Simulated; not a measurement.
# Ca4Au4Bi2, a composed functional: a self-consistent calculation at fixed positions

Program: an electronic-structure code (development build), plane waves with its own PAW datasets. The cell is a crystal's, with a point defect. It was generated, and needn't be a real material.

## Input

Lengths are in Å, energies in eV and positions fractional. Keys for the starting density, mixing and convergence are left out.

```yaml
crystal:
  lattice:
    - [7.931219, 0.002345, -0.01307]
    - [0.002345, 7.953872, -0.001364]
    - [-0.00622, -0.000649, 3.754653]
  atoms:
    - { symbol: Ca, position: [0.18488, 0.688685, 0.480625] }
    - { symbol: Ca, position: [0.33607, 0.190185, 0.546702] }
    - { symbol: Ca, position: [0.832013, 0.340238, 0.463432] }
    - { symbol: Ca, position: [0.66504, 0.803453, 0.548052] }
    - { symbol: Au, position: [0.645944, 0.142167, 0.021987] }
    - { symbol: Au, position: [0.906735, 0.636176, 0.008938] }
    - { symbol: Au, position: [0.387607, 0.892437, 0.021836] }
    - { symbol: Bi, position: [0.128747, 0.36976, 0.052872] }
    - { symbol: Au, position: [0.984455, 0.009898, 0.071902] }
    - { symbol: Bi, position: [0.523731, 0.482306, 0.970468] }
kpoints:
  mp_grid: { grid: [3, 3, 5], shift: [0.0, 0.5, 0.0] }
magnetization:
  spin_polarized: false
scf:
  occupations: { method: gaussian, width: 0.0115 }
  lower_state_search: "off"
hamiltonian:
  pseudopotentials: { kind: paw }
  xc: { exchange: { rpbe: 0.7, slater: 0.3 }, correlation: pbesol }
basis:
  ecutwfc: 420
```

## Result

- Free energy: -84069.8019 eV per cell, -8406.9802 eV per atom (its zero depends on the PAW datasets)
- Energy extrapolated to zero smearing: -84069.8017 eV per cell
- Valence electrons: 146
- k-points at the start of the run: 23
- Spin: not polarised

Electrons near each atom are the smooth valence density's integral over a sphere (radii in Å: Ca 1.40, Au 1.40, Bi 1.40). The spheres may overlap, only waves up to 11 Å⁻¹ are summed, and the values aren't ionic charges.

| Atom | Electrons |
|---|---|
| Ca 1 | 8.54 |
| Ca 2 | 8.59 |
| Ca 3 | 8.64 |
| Ca 4 | 8.49 |
| Au 5 | 17.91 |
| Au 6 | 17.94 |
| Au 7 | 17.88 |
| Bi 8 | 13.15 |
| Au 9 | 17.69 |
| Bi 10 | 12.93 |

Long-wave Fourier components of the smooth valence density, as its integral over the cell times exp(-iG·r), in electrons:

| h k l | d, Å | Re | Im |
|---|---|---|---|
| 0 1 0 | 7.954 | 6.33 | -0.98 |
| 1 0 0 | 7.931 | 2.91 | 5.90 |
| 1 1 0 | 5.618 | -5.05 | 2.55 |
| 1 -1 0 | 5.614 | -12.2 | -5.58 |
| 0 2 0 | 3.977 | 3.28 | -2.44 |
| 2 0 0 | 3.966 | 12.6 | 4.06 |
| 0 0 1 | 3.755 | 46.9 | -10.5 |
| 1 2 0 | 3.556 | 20.1 | -9.46 |
| 1 -2 0 | 3.554 | -13.0 | 8.40 |
| 2 1 0 | 3.550 | -13.2 | 9.99 |
| 2 -1 0 | 3.548 | 17.0 | -0.24 |
| 1 0 -1 | 3.398 | 3.24 | 16.0 |
| 0 1 -1 | 3.396 | 10.8 | 4.31 |
| 0 1 1 | 3.395 | 5.53 | -5.71 |

This state isn't known to be the ground state.
